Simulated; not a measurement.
# Cu2F2, r2SCAN +U: a self-consistent calculation at fixed positions

Program: an electronic-structure code (development build), plane waves with its own PAW datasets. The cell matches entry 9008843 of the Crystallography Open Database, at 0.994 times its volume per atom.

## Input

Lengths are in Å, energies in eV and positions fractional. Keys for the starting density, mixing and convergence are left out.

```yaml
crystal:
  lattice:
    - [0.0, 2.12352668, 2.12352668]
    - [4.24705336, 0.0, 4.24705336]
    - [2.12352668, 2.12352668, 0.0]
  atoms:
    - { symbol: Cu, position: [0.0, 0.0, 0.0], spin: 1.0 }
    - { symbol: Cu, position: [0.0, 0.5, 0.0], spin: 1.0 }
    - { symbol: F, position: [0.25, 0.125, 0.25] }
    - { symbol: F, position: [0.25, 0.625, 0.25] }
kpoints:
  mp_grid: { grid: [7, 4, 7], shift: [0.0, 0.0, 0.0] }
magnetization:
  spin_polarized: true
scf:
  occupations: { method: tetrahedron }
hamiltonian:
  pseudopotentials: { kind: paw }
  xc: r2scan
  hubbard:
    projectors: all-electron-ortho-atomic
    sites: [{ species: Cu, l: d, u_eff: 3.85 }]
basis:
  ecutwfc: 500
```

## Result

- Free energy: -14877.1130 eV per cell, -3719.2783 eV per atom (its zero depends on the PAW datasets)
- Valence electrons: 52
- k-points at the start of the run: 60
- Spin: collinear, with every site's spin moment under 0.01 μB

Electrons near each atom are the smooth valence density's integral over a sphere (radii in Å: Cu 1.40, F 0.96). The spheres may overlap, only waves up to 11 Å⁻¹ are summed, and the values aren't ionic charges.

| Atom | Electrons |
|---|---|
| Cu 1 | 19.80 |
| Cu 2 | 19.80 |
| F 3 | 6.89 |
| F 4 | 6.89 |

Long-wave Fourier components of the smooth valence density, as its integral over the cell times exp(-iG·r), in electrons:

| h k l | d, Å | Re | Im |
|---|---|---|---|
| 0 0 1 | 2.452 | 26.6 | -9.57 |
| 0 2 0 | 2.452 | 26.6 | -9.57 |
| 1 0 0 | 2.452 | 26.6 | -9.57 |
| 1 2 1 | 2.452 | 26.6 | 9.57 |
| 0 2 1 | 2.123 | 15.7 | 0.00 |
| 1 0 1 | 2.123 | 15.7 | 0.00 |
| 1 2 0 | 2.123 | 15.7 | 0.00 |
| 1 4 1 | 1.502 | 22.9 | 0.00 |
| 2 2 1 | 1.502 | 22.9 | 0.00 |
| 0 2 -1 | 1.502 | 22.9 | 0.00 |
| 1 0 -1 | 1.502 | 22.9 | 0.00 |
| 1 2 2 | 1.502 | 22.9 | 0.00 |
| 1 -2 0 | 1.502 | 22.9 | 0.00 |
| 0 2 2 | 1.280 | 14.1 | 3.95 |

This state isn't known to be the ground state.
